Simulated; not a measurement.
# LaS, r2SCAN: a self-consistent calculation at fixed positions

Program: an electronic-structure code (development build), plane waves with its own PAW datasets. The cell is a known structure type with other elements put in, then strained and with its atoms displaced. It was generated, and needn't be a real material.

## Input

Lengths are in Å, energies in eV and positions fractional. Keys for the starting density, mixing and convergence are left out.

```yaml
crystal:
  lattice:
    - [-0.026253, 2.917751, 2.909804]
    - [2.916947, -0.023087, 2.906638]
    - [2.907809, 2.905447, -0.01395]
  atoms:
    - { symbol: La, position: [0.961936, 0.047634, 0.011407] }
    - { symbol: S, position: [0.518669, 0.487771, 0.498645] }
kpoints:
  mp_grid: { grid: [5, 5, 5], shift: [0.5, 0.5, 0.0] }
magnetization:
  spin_polarized: false
scf:
  occupations: { method: fermi_dirac }
  lower_state_search: "off"
hamiltonian:
  pseudopotentials: { kind: paw }
  xc: r2scan
basis:
  ecutwfc: 500
```

## Result

- Free energy: -7175.1379 eV per cell, -3587.5690 eV per atom (its zero depends on the PAW datasets)
- Energy extrapolated to zero smearing: -7175.1130 eV per cell
- Valence electrons: 17
- k-points at the start of the run: 63
- Spin: not polarised

Electrons near each atom are the smooth valence density's integral over a sphere (radii in Å: La 1.40, S 1.32). The spheres may overlap, only waves up to 11 Å⁻¹ are summed, and the values aren't ionic charges.

| Atom | Electrons |
|---|---|
| La 1 | 8.27 |
| S 2 | 5.51 |

Long-wave Fourier components of the smooth valence density, as its integral over the cell times exp(-iG·r), in electrons:

| h k l | d, Å | Re | Im |
|---|---|---|---|
| 1 0 0 | 3.389 | 1.49 | 1.54 |
| 0 1 0 | 3.384 | 1.39 | -1.69 |
| 0 0 1 | 3.370 | 1.57 | -0.38 |
| 1 1 1 | 3.349 | 1.53 | -0.53 |
| 0 1 1 | 2.925 | 6.10 | -1.15 |
| 1 0 1 | 2.923 | 6.30 | 0.35 |
| 1 1 0 | 2.915 | 6.37 | -0.33 |
| 1 -1 0 | 2.080 | 2.34 | 0.62 |
| 1 0 -1 | 2.071 | 2.44 | 0.35 |
| 0 1 -1 | 2.068 | 2.47 | -0.28 |
| 2 1 1 | 2.060 | 2.46 | 0.02 |
| 1 2 1 | 2.059 | 2.32 | -0.59 |
| 1 1 2 | 2.055 | 2.42 | -0.33 |
| 1 -1 -1 | 1.772 | 0.34 | 0.53 |

This state isn't known to be the ground state.
